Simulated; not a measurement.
# PbRbF6, r2SCAN: a self-consistent calculation at fixed positions

Program: an electronic-structure code (development build), plane waves with its own PAW datasets. The cell is a known structure type with other elements put in, then strained and with its atoms displaced. It was generated, and needn't be a real material.

## Input

Lengths are in Å, energies in eV and positions fractional. Keys for the starting density, mixing and convergence are left out.

```yaml
crystal:
  lattice:
    - [3.775601, 2.208695, 2.55165]
    - [-3.732402, 2.122529, 2.561253]
    - [-0.053023, -4.346894, 2.569709]
  atoms:
    - { symbol: Pb, position: [0.969861, 0.9625, 0.011224] }
    - { symbol: Rb, position: [0.522396, 0.47103, 0.495856] }
    - { symbol: F, position: [0.714574, 0.785171, 0.106625] }
    - { symbol: F, position: [0.117434, 0.705529, 0.811478] }
    - { symbol: F, position: [0.792688, 0.112296, 0.719995] }
    - { symbol: F, position: [0.307701, 0.239092, 0.916264] }
    - { symbol: F, position: [0.889713, 0.30535, 0.196341] }
    - { symbol: F, position: [0.2022, 0.869289, 0.316567] }
kpoints:
  mp_grid: { grid: [4, 4, 4], shift: [0.0, 0.5, 0.5] }
magnetization:
  spin_polarized: false
scf:
  occupations: { method: fermi_dirac }
  lower_state_search: "off"
hamiltonian:
  pseudopotentials: { kind: paw }
  xc: r2scan
basis:
  ecutwfc: 500
```

## Result

- Free energy: -20051.5598 eV per cell, -2506.4450 eV per atom (its zero depends on the PAW datasets)
- Energy extrapolated to zero smearing: -20051.4362 eV per cell
- Valence electrons: 65
- k-points at the start of the run: 32
- Spin: not polarised

Electrons near each atom are the smooth valence density's integral over a sphere (radii in Å: Pb 1.40, Rb 1.40, F 0.96). The spheres may overlap, only waves up to 11 Å⁻¹ are summed, and the values aren't ionic charges.

| Atom | Electrons |
|---|---|
| Pb 1 | 13.95 |
| Rb 2 | 7.47 |
| F 3 | 7.03 |
| F 4 | 6.79 |
| F 5 | 6.77 |
| F 6 | 6.59 |
| F 7 | 6.71 |
| F 8 | 6.73 |

Long-wave Fourier components of the smooth valence density, as its integral over the cell times exp(-iG·r), in electrons:

| h k l | d, Å | Re | Im |
|---|---|---|---|
| 1 0 0 | 4.982 | 13.5 | 2.90 |
| 0 0 1 | 4.977 | 15.3 | -1.35 |
| 0 1 0 | 4.936 | 11.0 | 1.72 |
| 1 0 -1 | 3.796 | 10.3 | 2.67 |
| 1 -1 0 | 3.753 | 8.81 | -1.90 |
| 0 1 -1 | 3.721 | 7.27 | 1.55 |
| 0 1 1 | 3.322 | 13.9 | 1.56 |
| 1 1 0 | 3.303 | 15.2 | 5.61 |
| 1 0 1 | 3.299 | 14.7 | 0.60 |
| 1 -1 -1 | 3.025 | 11.2 | 2.58 |
| 1 1 -1 | 2.993 | 7.58 | 4.12 |
| 1 -1 1 | 2.970 | 8.32 | 0.83 |
| 1 1 1 | 2.561 | -20.6 | 4.80 |
| 2 0 0 | 2.491 | -6.22 | 2.13 |

This state isn't known to be the ground state.
